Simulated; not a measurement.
# TiIn2Te4, PBE with spin-orbit coupling: a self-consistent calculation at fixed positions

Program: an electronic-structure code (development build), plane waves with its own PAW datasets. The cell is a known structure type with other elements put in, at an estimated volume. It was generated, and needn't be a real material.

## Input

Lengths are in Å, energies in eV and positions fractional. Keys for the starting density, mixing and convergence are left out.

```yaml
crystal:
  lattice:
    - [0.0, 6.210462, 0.0]
    - [6.210462, 0.0, 0.0]
    - [3.105231, 3.105231, -6.205958]
  atoms:
    - { symbol: Ti, position: [0.0, 0.0, 0.0], spin: 1, spin_axis: [0.40845, 0.40845, -0.8163] }
    - { symbol: In, position: [0.5, 0.5, 0.0] }
    - { symbol: In, position: [0.75, 0.25, 0.5] }
    - { symbol: Te, position: [0.37, 0.39, 0.74] }
    - { symbol: Te, position: [0.61, 0.11, 0.26] }
    - { symbol: Te, position: [0.89, 0.87, 0.74] }
    - { symbol: Te, position: [0.13, 0.63, 0.26] }
kpoints:
  mp_grid: { grid: [3, 3, 3], shift: [0.0, 0.0, 0.0] }
magnetization:
  noncollinear: true
  spin_orbit: true
scf:
  occupations: { method: fermi_dirac }
hamiltonian:
  pseudopotentials: { kind: paw_fr }
  xc: pbe
basis:
  ecutwfc: 420
```

## Result

- Free energy: -41631.5867 eV per cell, -5947.3695 eV per atom (its zero depends on the PAW datasets)
- Energy extrapolated to zero smearing: -41631.5436 eV per cell
- Valence electrons: 102
- k-points at the start of the run: 27
- Spin: spinor wavefunctions
- Total spin moment of the cell: about (0.8, 0.8, -1.5) μB

Electrons near each atom are the smooth valence density's integral over a sphere (radii in Å: Ti 1.40, In 1.40, Te 1.40). The spheres may overlap, only waves up to 11 Å⁻¹ are summed, and the values aren't ionic charges. The spin moments are the program's own, under a smooth weight round each atom that overlaps its neighbours', so an atom can show some of a neighbour's spin and they needn't add up to the total.

| Atom | Electrons | Spin moment (x, y, z), μB |
|---|---|---|
| Ti 1 | 10.79 | 0.48, 0.48, -0.96 |
| In 2 | 11.58 | 0.01, 0.01, -0.03 |
| In 3 | 11.58 | 0.01, 0.01, -0.03 |
| Te 4 | 14.22 | 0.00, 0.00, 0.00 |
| Te 5 | 14.22 | 0.00, 0.00, 0.00 |
| Te 6 | 14.22 | 0.00, 0.00, 0.00 |
| Te 7 | 14.22 | 0.00, 0.00, 0.00 |

Long-wave Fourier components of the smooth valence density, as its integral over the cell times exp(-iG·r), in electrons:

| h k l | d, Å | Re | Im |
|---|---|---|---|
| 0 0 1 | 6.206 | 6.89 | 0.00 |
| 0 1 0 | 5.554 | -0.66 | -8.22 |
| 0 1 1 | 5.554 | -0.66 | 8.22 |
| 1 0 0 | 5.554 | -0.66 | 8.22 |
| 1 0 1 | 5.554 | -0.66 | -8.22 |
| 1 1 1 | 4.391 | 8.91 | 0.00 |
| 1 -1 0 | 4.391 | 8.91 | 0.00 |
| 1 1 0 | 3.585 | 25.5 | 43.1 |
| 1 1 2 | 3.585 | 25.5 | -43.1 |
| 1 -1 1 | 3.585 | 25.5 | 43.1 |
| 1 -1 -1 | 3.585 | 25.5 | -43.1 |
| 0 1 2 | 3.443 | -0.32 | -9.95 |
| 0 1 -1 | 3.443 | -0.32 | 9.95 |
| 1 0 2 | 3.443 | -0.32 | 9.95 |

This state isn't known to be the ground state.
